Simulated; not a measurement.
# B2Co3Hf, PBE: a self-consistent calculation at fixed positions

Program: an electronic-structure code (development build), plane waves with its own PAW datasets. The cell matches entry 1511014 of the Crystallography Open Database, at 0.983 times its volume per atom.

## Input

Lengths are in Å, energies in eV and positions fractional. Keys for the starting density, mixing and convergence are left out.

```yaml
crystal:
  lattice:
    - [2.406152, 4.167575, 0.0]
    - [-2.406152, 4.167575, 0.0]
    - [0.0, 0.0, 3.018627]
  atoms:
    - { symbol: B, position: [0.3333, 0.3334, 0.0] }
    - { symbol: B, position: [0.6666, 0.6667, 0.0] }
    - { symbol: Co, position: [0.5, 0.5, 0.5] }
    - { symbol: Co, position: [0.5, 0.0, 0.5] }
    - { symbol: Co, position: [0.0, 0.5, 0.5] }
    - { symbol: Hf, position: [0.0, 0.0, 0.0] }
kpoints:
  mp_grid: { grid: [4, 4, 6], shift: [0.0, 0.0, 0.0] }
magnetization:
  spin_polarized: false
scf:
  occupations: { method: gaussian, width: 0.2194 }
  lower_state_search: "off"
hamiltonian:
  pseudopotentials: { kind: paw }
  xc: pbe
basis:
  ecutwfc: 420
```

## Result

- Free energy: -31415.1513 eV per cell, -5235.8586 eV per atom (its zero depends on the PAW datasets)
- Energy extrapolated to zero smearing: -31415.1212 eV per cell
- Valence electrons: 83
- k-points at the start of the run: 28
- Spin: not polarised

Electrons near each atom are the smooth valence density's integral over a sphere (radii in Å: B 1.15, Co 1.39, Hf 1.40). The spheres may overlap, only waves up to 11 Å⁻¹ are summed, and the values aren't ionic charges.

| Atom | Electrons |
|---|---|
| B 1 | 3.23 |
| B 2 | 3.23 |
| Co 3 | 17.66 |
| Co 4 | 17.66 |
| Co 5 | 17.66 |
| Hf 6 | 23.97 |

Long-wave Fourier components of the smooth valence density, as its integral over the cell times exp(-iG·r), in electrons:

| h k l | d, Å | Re | Im |
|---|---|---|---|
| 0 1 0 | 4.168 | 4.25 | 0.00 |
| 1 0 0 | 4.168 | 4.25 | 0.00 |
| 1 1 0 | 4.168 | 4.25 | 0.00 |
| 0 0 1 | 3.019 | -17.8 | 0.00 |
| 0 1 1 | 2.445 | 25.0 | 0.00 |
| 0 1 -1 | 2.445 | 25.0 | 0.00 |
| 1 0 1 | 2.445 | 25.0 | 0.00 |
| 1 0 -1 | 2.445 | 25.0 | 0.00 |
| 1 1 1 | 2.445 | 25.0 | 0.00 |
| 1 1 -1 | 2.445 | 25.0 | 0.00 |
| 1 -1 0 | 2.406 | 5.32 | 0.00 |
| 1 2 0 | 2.406 | 5.32 | 0.00 |
| 2 1 0 | 2.406 | 5.32 | 0.00 |
| 0 2 0 | 2.084 | 41.7 | 0.00 |

This state isn't known to be the ground state.
